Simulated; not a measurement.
# Ge2F4, a composed functional: a self-consistent calculation at fixed positions

Program: an electronic-structure code (development build), plane waves with its own PAW datasets. The cell is a known structure type with other elements put in, at an estimated volume. It was generated, and needn't be a real material.

## Input

Lengths are in Å, energies in eV and positions fractional. Keys for the starting density, mixing and convergence are left out.

```yaml
crystal:
  lattice:
    - [4.47805, 0.0, 0.0]
    - [0.0, 4.428, 0.0]
    - [0.0, 0.0, 2.954424]
  atoms:
    - { symbol: Ge, position: [0.0, 0.0, 0.0] }
    - { symbol: Ge, position: [0.5, 0.5, 0.5] }
    - { symbol: F, position: [0.304, 0.292, 0.0] }
    - { symbol: F, position: [0.696, 0.708, 0.0] }
    - { symbol: F, position: [0.804, 0.208, 0.5] }
    - { symbol: F, position: [0.196, 0.792, 0.5] }
kpoints:
  mp_grid: { grid: [4, 4, 6], shift: [0.5, 0.0, 0.0] }
magnetization:
  spin_polarized: false
scf:
  occupations: { method: fermi_dirac }
  lower_state_search: "off"
hamiltonian:
  pseudopotentials: { kind: paw }
  xc: { exchange: r2scan, correlation: pbe }
basis:
  ecutwfc: 500
```

## Result

- Free energy: -11836.1020 eV per cell, -1972.6837 eV per atom (its zero depends on the PAW datasets)
- Energy extrapolated to zero smearing: -11836.1017 eV per cell
- Valence electrons: 56
- k-points at the start of the run: 24
- Spin: not polarised

Electrons near each atom are the smooth valence density's integral over a sphere (radii in Å: Ge 1.40, F 0.96). The spheres may overlap, only waves up to 11 Å⁻¹ are summed, and the values aren't ionic charges.

| Atom | Electrons |
|---|---|
| Ge 1 | 14.08 |
| Ge 2 | 14.08 |
| F 3 | 6.91 |
| F 4 | 6.91 |
| F 5 | 6.91 |
| F 6 | 6.91 |

Long-wave Fourier components of the smooth valence density, as its integral over the cell times exp(-iG·r), in electrons:

| h k l | d, Å | Re | Im |
|---|---|---|---|
| 1 1 0 | 3.149 | 21.7 | 0.00 |
| 1 -1 0 | 3.149 | 21.7 | 0.00 |
| 1 0 1 | 2.466 | 10.7 | 0.00 |
| 1 0 -1 | 2.466 | 10.7 | 0.00 |
| 0 1 1 | 2.458 | 12.1 | 0.00 |
| 0 1 -1 | 2.458 | 12.1 | 0.00 |
| 2 0 0 | 2.239 | 2.12 | 0.00 |
| 0 2 0 | 2.214 | 0.61 | 0.00 |
| 1 1 1 | 2.155 | -15.8 | 0.00 |
| 1 1 -1 | 2.155 | -15.8 | 0.00 |
| 1 -1 1 | 2.155 | 15.8 | 0.00 |
| 1 -1 -1 | 2.155 | 15.8 | 0.00 |
| 2 1 0 | 1.998 | 9.79 | 0.00 |
| 2 -1 0 | 1.998 | -9.79 | 0.00 |

This state isn't known to be the ground state.
